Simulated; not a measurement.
# InNSc3, r2SCAN: a self-consistent calculation at fixed positions

Program: an electronic-structure code (development build), plane waves with its own PAW datasets. The cell is strained, with displaced atoms. It was generated, and needn't be a real material.

## Input

Lengths are in Å, energies in eV and positions fractional. Keys for the starting density, mixing and convergence are left out.

```yaml
crystal:
  lattice:
    - [4.609313, 0.016909, -0.009409]
    - [0.016909, 4.570809, 0.023787]
    - [-0.009409, 0.023787, 4.587205]
  atoms:
    - { symbol: In, position: [0.012223, 0.988967, 0.007607] }
    - { symbol: "N", position: [0.482141, 0.526792, 0.492525] }
    - { symbol: Sc, position: [0.477759, 0.505256, 0.955268] }
    - { symbol: Sc, position: [0.984812, 0.516367, 0.526437] }
    - { symbol: Sc, position: [0.499476, 0.042504, 0.515224] }
kpoints:
  mp_grid: { grid: [4, 4, 4], shift: [0.0, 0.5, 0.0] }
magnetization:
  spin_polarized: false
scf:
  occupations: { method: fermi_dirac }
  lower_state_search: "off"
hamiltonian:
  pseudopotentials: { kind: paw }
  xc: r2scan
basis:
  ecutwfc: 500
```

## Result

- Free energy: -12424.1042 eV per cell, -2484.8208 eV per atom (its zero depends on the PAW datasets)
- Energy extrapolated to zero smearing: -12424.0617 eV per cell
- Valence electrons: 51
- k-points at the start of the run: 32
- Spin: not polarised

Electrons near each atom are the smooth valence density's integral over a sphere (radii in Å: In 1.40, N 1.02, Sc 1.40). The spheres may overlap, only waves up to 11 Å⁻¹ are summed, and the values aren't ionic charges.

| Atom | Electrons |
|---|---|
| In 1 | 11.59 |
| N 2 | 4.88 |
| Sc 3 | 9.62 |
| Sc 4 | 9.54 |
| Sc 5 | 9.56 |

Long-wave Fourier components of the smooth valence density, as the integral over the cell of the density times exp(-iG·r), in electrons:

| h k l | d, Å | Re | Im |
|---|---|---|---|
| 1 0 0 | 4.609 | -2.47 | -1.67 |
| 0 0 1 | 4.587 | -2.69 | 3.85 |
| 0 1 0 | 4.571 | -2.72 | 0.34 |
| 1 0 -1 | 3.258 | 5.38 | -0.10 |
| 1 1 0 | 3.257 | 5.33 | 2.26 |
| 0 1 1 | 3.255 | 5.50 | -1.33 |
| 1 0 1 | 3.245 | 5.58 | -3.32 |
| 1 -1 0 | 3.233 | 5.15 | -2.11 |
| 0 1 -1 | 3.221 | 5.33 | 3.80 |
| 1 1 1 | 2.662 | 19.6 | -1.16 |
| 1 -1 -1 | 2.656 | 19.7 | 2.03 |
| 1 1 -1 | 2.650 | 20.2 | -0.45 |
| 1 -1 1 | 2.630 | 19.6 | 1.33 |
| 2 0 0 | 2.305 | 22.5 | 2.01 |

This state isn't known to be the ground state.
